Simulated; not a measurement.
# Sb4P4O20, r2SCAN: a self-consistent calculation at fixed positions

Program: an electronic-structure code (development build), plane waves with its own PAW datasets. The cell is a slab in vacuum. It was generated, and needn't be a real material.

## Input

Lengths are in Å, energies in eV and positions fractional. Keys for the starting density, mixing and convergence are left out.

```yaml
crystal:
  lattice:
    - [7.832295, 0.0, 0.0]
    - [0.058982, -6.917663, 0.0]
    - [0.0, 0.0, 22.47750111]
  atoms:
    - { symbol: Sb, position: [0.85741, 0.063777, 0.40337653] }
    - { symbol: Sb, position: [0.380064, 0.267298, 0.54192129] }
    - { symbol: Sb, position: [0.862029, 0.541522, 0.40541158] }
    - { symbol: Sb, position: [0.389192, 0.776337, 0.53533343] }
    - { symbol: P, position: [0.210885, 0.820855, 0.40204766] }
    - { symbol: P, position: [0.71176, 0.998023, 0.5387045] }
    - { symbol: P, position: [0.522269, 0.320704, 0.40334154] }
    - { symbol: P, position: [0.051708, 0.499247, 0.53007682] }
    - { symbol: O, position: [0.646597, 0.451411, 0.4269796] }
    - { symbol: O, position: [0.157875, 0.651259, 0.56259068] }
    - { symbol: O, position: [0.632343, 0.15275, 0.37815592] }
    - { symbol: O, position: [0.161369, 0.351167, 0.51105758] }
    - { symbol: O, position: [0.090342, 0.632473, 0.38486704] }
    - { symbol: O, position: [0.597855, 0.85572, 0.50860423] }
    - { symbol: O, position: [0.087963, 0.978466, 0.42295085] }
    - { symbol: O, position: [0.607008, 0.171037, 0.5582828] }
    - { symbol: O, position: [0.301059, 0.724592, 0.45259863] }
    - { symbol: O, position: [0.8028, 0.922485, 0.58111845] }
    - { symbol: O, position: [0.822974, 0.098305, 0.48317446] }
    - { symbol: O, position: [0.326922, 0.276105, 0.62184409] }
    - { symbol: O, position: [0.910123, 0.596295, 0.4899182] }
    - { symbol: O, position: [0.436029, 0.801092, 0.61651033] }
    - { symbol: O, position: [0.404982, 0.22098, 0.44836471] }
    - { symbol: O, position: [0.941788, 0.43998, 0.58060074] }
    - { symbol: O, position: [0.787696, 0.815442, 0.40667125] }
    - { symbol: O, position: [0.303457, 0.003627, 0.53482765] }
    - { symbol: O, position: [0.949261, 0.306311, 0.39903604] }
    - { symbol: O, position: [0.469735, 0.509148, 0.53454374] }
kpoints:
  mp_grid: { grid: [3, 3, 1], shift: [0.0, 0.5, 0.0] }
magnetization:
  spin_polarized: false
scf:
  occupations: { method: methfessel_paxton, width: 0.0177 }
  lower_state_search: "off"
hamiltonian:
  pseudopotentials: { kind: paw }
  xc: r2scan
efield:
  axis: 3
  dipole_correction: true
basis:
  ecutwfc: 500
```

## Result

- Free energy: -40379.6720 eV per cell, -1442.1311 eV per atom (its zero depends on the PAW datasets)
- Energy extrapolated to zero smearing: -40379.6713 eV per cell
- Valence electrons: 200
- k-points at the start of the run: 5
- Spin: not polarised

Electrons near each atom are the smooth valence density's integral over a sphere (radii in Å: Sb 1.40, P 1.39, O 0.95). The spheres may overlap, only waves up to 11 Å⁻¹ are summed, and the values aren't ionic charges.

| Atom | Electrons |
|---|---|
| Sb 1 | 14.54 |
| Sb 2 | 14.41 |
| Sb 3 | 14.27 |
| Sb 4 | 14.82 |
| P 5 | 8.02 |
| P 6 | 10.99 |
| P 7 | 8.81 |
| P 8 | 10.70 |
| O 9 | 6.13 |
| O 10 | 5.90 |
| O 11 | 5.98 |
| O 12 | 6.18 |
| O 13 | 5.86 |
| O 14 | 6.14 |
| O 15 | 5.98 |
| O 16 | 6.03 |
| O 17 | 6.00 |
| O 18 | 6.13 |
| O 19 | 5.96 |
| O 20 | 5.50 |
| O 21 | 5.92 |
| O 22 | 5.46 |
| O 23 | 5.89 |
| O 24 | 5.75 |
| O 25 | 5.85 |
| O 26 | 6.00 |
| O 27 | 5.99 |
| O 28 | 5.87 |

Long-wave Fourier components of the smooth valence density, as the integral over the cell of the density times exp(-iG·r), in electrons:

| h k l | d, Å | Re | Im |
|---|---|---|---|
| 0 0 1 | 22.477 | -177 | -16.1 |
| 0 0 2 | 11.239 | 118 | 22.6 |
| 1 0 0 | 7.832 | -4.43 | 2.57 |
| 0 0 3 | 7.492 | -46.1 | -14.8 |
| 1 0 1 | 7.396 | 26.2 | -19.6 |
| 1 0 -1 | 7.396 | -14.0 | 19.5 |
| 0 1 0 | 6.918 | 0.47 | -3.16 |
| 0 1 1 | 6.612 | -2.04 | 2.41 |
| 0 1 -1 | 6.612 | 1.54 | 1.75 |
| 1 0 2 | 6.426 | -42.7 | 25.1 |
| 1 0 -2 | 6.426 | 21.6 | -38.5 |
| 0 1 2 | 5.891 | 2.47 | -0.02 |
| 0 1 -2 | 5.891 | -2.96 | 1.03 |
| 0 0 4 | 5.619 | -11.6 | -4.47 |

This state isn't known to be the ground state.
